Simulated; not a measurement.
# TeK2Cl6N, r2SCAN: a self-consistent calculation at fixed positions

Program: an electronic-structure code (development build), plane waves with its own PAW datasets. The cell is a crystal's, with a point defect. It was generated, and needn't be a real material.

## Input

Lengths are in Å, energies in eV and positions fractional. Keys for the starting density, mixing and convergence are left out.

```yaml
crystal:
  lattice:
    - [0.067075, 7.61178, 0.066686]
    - [7.207864, 0.067075, -0.042588]
    - [3.667585, 3.792273, -5.165388]
  atoms:
    - { symbol: Te, position: [0.999102, 0.991788, 0.000205] }
    - { symbol: K, position: [0.240683, 0.750739, 0.505204] }
    - { symbol: K, position: [0.763775, 0.254819, 0.484839] }
    - { symbol: Cl, position: [0.252335, 0.261716, 0.492889] }
    - { symbol: Cl, position: [0.74907, 0.747239, 0.507414] }
    - { symbol: Cl, position: [0.245552, 0.251408, 0.997289] }
    - { symbol: Cl, position: [0.245947, 0.755129, 0.006917] }
    - { symbol: Cl, position: [0.754849, 0.754072, 0.993665] }
    - { symbol: Cl, position: [0.743582, 0.250554, 0.005074] }
    - { symbol: "N", position: [0.539849, 0.480858, 0.968063] }
kpoints:
  mp_grid: { grid: [3, 3, 4], shift: [0.0, 0.5, 0.5] }
magnetization:
  spin_polarized: false
scf:
  occupations: { method: fermi_dirac }
  lower_state_search: "off"
hamiltonian:
  pseudopotentials: { kind: paw }
  xc: r2scan
total_charge: 1
basis:
  ecutwfc: 500
```

## Result

- Free energy: -16974.5220 eV per cell, -1697.4522 eV per atom (its zero depends on the PAW datasets)
- Energy extrapolated to zero smearing: -16974.4403 eV per cell
- Valence electrons: 80
- k-points at the start of the run: 18
- Spin: not polarised

Electrons near each atom are the smooth valence density's integral over a sphere (radii in Å: Te 1.40, K 1.40, Cl 1.28, N 1.02). The spheres may overlap, only waves up to 11 Å⁻¹ are summed, and the values aren't ionic charges.

| Atom | Electrons |
|---|---|
| Te 1 | 13.71 |
| K 2 | 7.76 |
| K 3 | 7.76 |
| Cl 4 | 6.08 |
| Cl 5 | 6.08 |
| Cl 6 | 6.09 |
| Cl 7 | 6.11 |
| Cl 8 | 6.10 |
| Cl 9 | 6.08 |
| N 10 | 4.07 |

Long-wave Fourier components of the smooth valence density, as its integral over the cell times exp(-iG·r), in electrons:

| h k l | d, Å | Re | Im |
|---|---|---|---|
| 1 0 0 | 6.185 | 10.4 | 1.08 |
| 1 0 1 | 6.080 | 8.49 | 0.28 |
| 0 1 1 | 5.948 | 8.57 | -0.72 |
| 0 1 0 | 5.882 | 8.43 | 0.13 |
| 1 1 1 | 5.281 | 13.9 | 0.27 |
| 1 -1 0 | 5.186 | 13.8 | -2.29 |
| 0 0 1 | 5.176 | 13.9 | 0.29 |
| 2 0 1 | 3.805 | 17.1 | -1.53 |
| 1 1 0 | 3.704 | 17.0 | 0.37 |
| 1 -1 -1 | 3.702 | 16.6 | -3.89 |
| 1 1 2 | 3.690 | 16.9 | 1.35 |
| 1 -1 1 | 3.626 | 17.0 | -0.64 |
| 0 2 1 | 3.603 | 16.5 | 2.75 |
| 2 1 1 | 3.232 | 4.61 | 1.16 |

This state isn't known to be the ground state.
